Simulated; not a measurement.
# Te6Ta4, PBE: a self-consistent calculation at fixed positions

Program: an electronic-structure code (development build), plane waves with its own PAW datasets. The cell is strained, with displaced atoms. It was generated, and needn't be a real material.

## Input

Lengths are in Å, energies in eV and positions fractional. Keys for the starting density, mixing and convergence are left out.

```yaml
crystal:
  lattice:
    - [0.004627, 3.545641, 0.002901]
    - [0.368823, -1.766336, 7.323231]
    - [10.366, -1.759269, -0.008398]
  atoms:
    - { symbol: Te, position: [0.122897, 0.248351, 0.979767] }
    - { symbol: Te, position: [0.912114, 0.766564, 0.017311] }
    - { symbol: Ta, position: [0.271168, 0.099905, 0.374248] }
    - { symbol: Ta, position: [0.812004, 0.946397, 0.611142] }
    - { symbol: Ta, position: [0.396871, 0.984361, 0.845788] }
    - { symbol: Ta, position: [0.648404, 0.029376, 0.155175] }
    - { symbol: Te, position: [0.206839, 0.674929, 0.720287] }
    - { symbol: Te, position: [0.843788, 0.360852, 0.288119] }
    - { symbol: Te, position: [0.429754, 0.217654, 0.635214] }
    - { symbol: Te, position: [0.584019, 0.794787, 0.367859] }
kpoints:
  mp_grid: { grid: [5, 3, 2], shift: [0.0, 0.5, 0.0] }
magnetization:
  spin_polarized: false
scf:
  occupations: { method: gaussian, width: 0.024 }
  lower_state_search: "off"
hamiltonian:
  pseudopotentials: { kind: paw }
  xc: pbe
basis:
  ecutwfc: 420
```

## Result

- Free energy: -81611.4460 eV per cell, -8161.1446 eV per atom (its zero depends on the PAW datasets)
- Energy extrapolated to zero smearing: -81611.4458 eV per cell
- Valence electrons: 148
- k-points at the start of the run: 16
- Spin: not polarised

Electrons near each atom are the smooth valence density's integral over a sphere (radii in Å: Te 1.40, Ta 1.40). The spheres may overlap, only waves up to 11 Å⁻¹ are summed, and the values aren't ionic charges.

| Atom | Electrons |
|---|---|
| Te 1 | 14.14 |
| Te 2 | 14.15 |
| Ta 3 | 11.24 |
| Ta 4 | 11.26 |
| Ta 5 | 11.16 |
| Ta 6 | 11.10 |
| Te 7 | 14.21 |
| Te 8 | 14.23 |
| Te 9 | 14.35 |
| Te 10 | 14.25 |

Long-wave Fourier components of the smooth valence density, as its integral over the cell times exp(-iG·r), in electrons:

| h k l | d, Å | Re | Im |
|---|---|---|---|
| 0 0 1 | 10.355 | -0.68 | -0.22 |
| 0 1 0 | 7.325 | 35.3 | -2.48 |
| 0 1 1 | 6.126 | -10.1 | 3.38 |
| 0 1 -1 | 5.844 | 6.88 | -0.60 |
| 0 0 2 | 5.178 | -6.96 | 1.96 |
| 0 1 2 | 4.331 | 3.89 | -2.20 |
| 0 1 -2 | 4.132 | 10.7 | 1.36 |
| 0 2 0 | 3.663 | -25.0 | 1.49 |
| 0 2 1 | 3.508 | 9.53 | -1.94 |
| 0 0 3 | 3.452 | 43.7 | 0.51 |
| 1 0 0 | 3.409 | -1.86 | -1.41 |
| 1 -1 -1 | 3.403 | -7.47 | -0.34 |
| 0 2 -1 | 3.400 | -18.7 | 3.49 |
| 1 -1 0 | 3.393 | -5.05 | 0.22 |

This state isn't known to be the ground state.
